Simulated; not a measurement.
# IrMn3N, a composed functional: a self-consistent calculation at fixed positions

Program: an electronic-structure code (development build), plane waves with its own PAW datasets. The cell is a slab in vacuum. It was generated, and needn't be a real material.

## Input

Lengths are in Å, energies in eV and positions fractional. Keys for the starting density, mixing and convergence are left out.

```yaml
crystal:
  lattice:
    - [5.601335, 0.0, 0.0]
    - [0.070988, 3.908977, 0.0]
    - [0.0, 0.0, 9.831223]
  atoms:
    - { symbol: Ir, position: [0.114611, 0.994988, 0.0674] }
    - { symbol: Mn, position: [0.866359, 0.524559, 0.203435] }
    - { symbol: Mn, position: [0.359321, 0.505786, 0.196112] }
    - { symbol: Mn, position: [0.62932, 0.011349, 0.073068] }
    - { symbol: "N", position: [0.630913, 0.481552, 0.066625] }
kpoints:
  mp_grid: { grid: [3, 5, 1], shift: [0.0, 0.5, 0.0] }
magnetization:
  spin_polarized: false
scf:
  occupations: { method: methfessel_paxton, width: 0.0147 }
  lower_state_search: "off"
hamiltonian:
  pseudopotentials: { kind: paw }
  xc: { exchange: { rpbe: 0.55, pbe: 0.45 }, correlation: vwn5 }
basis:
  ecutwfc: 420
```

## Result

- Free energy: -24204.0148 eV per cell, -4840.8030 eV per atom (its zero depends on the PAW datasets)
- Energy extrapolated to zero smearing: -24204.0147 eV per cell
- Valence electrons: 67
- k-points at the start of the run: 8
- Spin: not polarised

Electrons near each atom are the smooth valence density's integral over a sphere (radii in Å: Ir 1.40, Mn 1.40, N 1.02). The spheres may overlap, only waves up to 11 Å⁻¹ are summed, and the values aren't ionic charges.

| Atom | Electrons |
|---|---|
| Ir 1 | 15.65 |
| Mn 2 | 14.48 |
| Mn 3 | 14.35 |
| Mn 4 | 14.74 |
| N 5 | 4.92 |

Long-wave Fourier components of the smooth valence density, as its integral over the cell times exp(-iG·r), in electrons:

| h k l | d, Å | Re | Im |
|---|---|---|---|
| 0 0 1 | 9.831 | 41.0 | -42.3 |
| 1 0 0 | 5.600 | -0.95 | 3.06 |
| 0 0 2 | 4.916 | -0.94 | -39.1 |
| 1 0 1 | 4.866 | 0.10 | 2.79 |
| 1 0 -1 | 4.866 | -2.88 | 2.09 |
| 0 1 0 | 3.909 | -3.41 | 1.35 |
| 1 0 2 | 3.694 | 0.57 | 3.47 |
| 1 0 -2 | 3.694 | -3.48 | -0.19 |
| 0 1 1 | 3.632 | 11.9 | 13.0 |
| 0 1 -1 | 3.632 | 8.48 | -13.3 |
| 0 0 3 | 3.277 | -11.8 | -11.9 |
| 1 1 0 | 3.233 | 2.93 | 0.52 |
| 1 -1 0 | 3.178 | 2.55 | -3.27 |
| 1 1 1 | 3.071 | 4.65 | -0.02 |

This state isn't known to be the ground state.
